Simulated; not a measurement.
# Cl8Li6Co, r2SCAN: a self-consistent calculation at fixed positions

Program: an electronic-structure code (development build), plane waves with its own PAW datasets. The cell is strained, with displaced atoms. It was generated, and needn't be a real material.

## Input

Lengths are in Å, energies in eV and positions fractional. Keys for the starting density, mixing and convergence are left out.

```yaml
crystal:
  lattice:
    - [-0.014054, 5.051996, 5.023947]
    - [5.13596, 0.011729, 4.998165]
    - [5.06377, 4.954023, 0.083919]
  atoms:
    - { symbol: Cl, position: [0.753475, 0.247109, 0.233031] }
    - { symbol: Cl, position: [0.250843, 0.751743, 0.230266] }
    - { symbol: Cl, position: [0.240312, 0.765096, 0.75318] }
    - { symbol: Cl, position: [0.766707, 0.242532, 0.755178] }
    - { symbol: Cl, position: [0.248394, 0.240557, 0.754235] }
    - { symbol: Cl, position: [0.737517, 0.735308, 0.261946] }
    - { symbol: Cl, position: [0.253442, 0.231501, 0.248961] }
    - { symbol: Cl, position: [0.747026, 0.7511, 0.755345] }
    - { symbol: Li, position: [0.508773, 0.004456, 0.988453] }
    - { symbol: Li, position: [0.500173, 0.987389, 0.518101] }
    - { symbol: Li, position: [0.998691, 0.499531, 0.506243] }
    - { symbol: Li, position: [0.003632, 0.498854, 0.001011] }
    - { symbol: Li, position: [0.509074, 0.523563, 0.990249] }
    - { symbol: Li, position: [0.005331, 0.985592, 0.509231] }
    - { symbol: Co, position: [0.99508, 0.997158, 0.025165] }
kpoints:
  mp_grid: { grid: [3, 3, 3], shift: [0.0, 0.5, 0.5] }
magnetization:
  spin_polarized: false
scf:
  occupations: { method: cold, width: 0.1749 }
  lower_state_search: "off"
hamiltonian:
  pseudopotentials: { kind: paw }
  xc: r2scan
basis:
  ecutwfc: 500
```

## Result

- Free energy: -15056.4408 eV per cell, -1003.7627 eV per atom (its zero depends on the PAW datasets)
- Energy extrapolated to zero smearing: -15056.4204 eV per cell
- Valence electrons: 91
- k-points at the start of the run: 14
- Spin: not polarised

Electrons near each atom are the smooth valence density's integral over a sphere (radii in Å: Cl 1.28, Li 1.40, Co 1.39). The spheres may overlap, only waves up to 11 Å⁻¹ are summed, and the values aren't ionic charges.

| Atom | Electrons |
|---|---|
| Cl 1 | 6.29 |
| Cl 2 | 6.30 |
| Cl 3 | 6.28 |
| Cl 4 | 6.27 |
| Cl 5 | 6.28 |
| Cl 6 | 6.25 |
| Cl 7 | 6.29 |
| Cl 8 | 6.33 |
| Li 9 | 2.79 |
| Li 10 | 2.78 |
| Li 11 | 2.72 |
| Li 12 | 2.73 |
| Li 13 | 2.84 |
| Li 14 | 2.76 |
| Co 15 | 16.28 |

Long-wave Fourier components of the smooth valence density, as its integral over the cell times exp(-iG·r), in electrons:

| h k l | d, Å | Re | Im |
|---|---|---|---|
| 1 0 0 | 5.854 | 15.8 | 0.56 |
| 1 1 1 | 5.833 | 16.3 | -2.01 |
| 0 1 0 | 5.811 | 16.9 | 0.91 |
| 0 0 1 | 5.702 | 16.7 | -1.53 |
| 0 1 1 | 5.106 | 10.3 | -1.41 |
| 1 0 1 | 4.996 | 10.2 | -1.11 |
| 1 1 0 | 4.968 | 10.3 | -2.13 |
| 1 -1 0 | 3.602 | 9.67 | -0.26 |
| 1 2 1 | 3.582 | 9.65 | -0.72 |
| 2 1 1 | 3.562 | 9.72 | -0.45 |
| 1 1 2 | 3.540 | 9.33 | -4.16 |
| 1 0 -1 | 3.540 | 9.35 | 1.72 |
| 0 1 -1 | 3.484 | 9.43 | 1.00 |
| 0 2 1 | 3.083 | 9.97 | -2.27 |

This state isn't known to be the ground state.
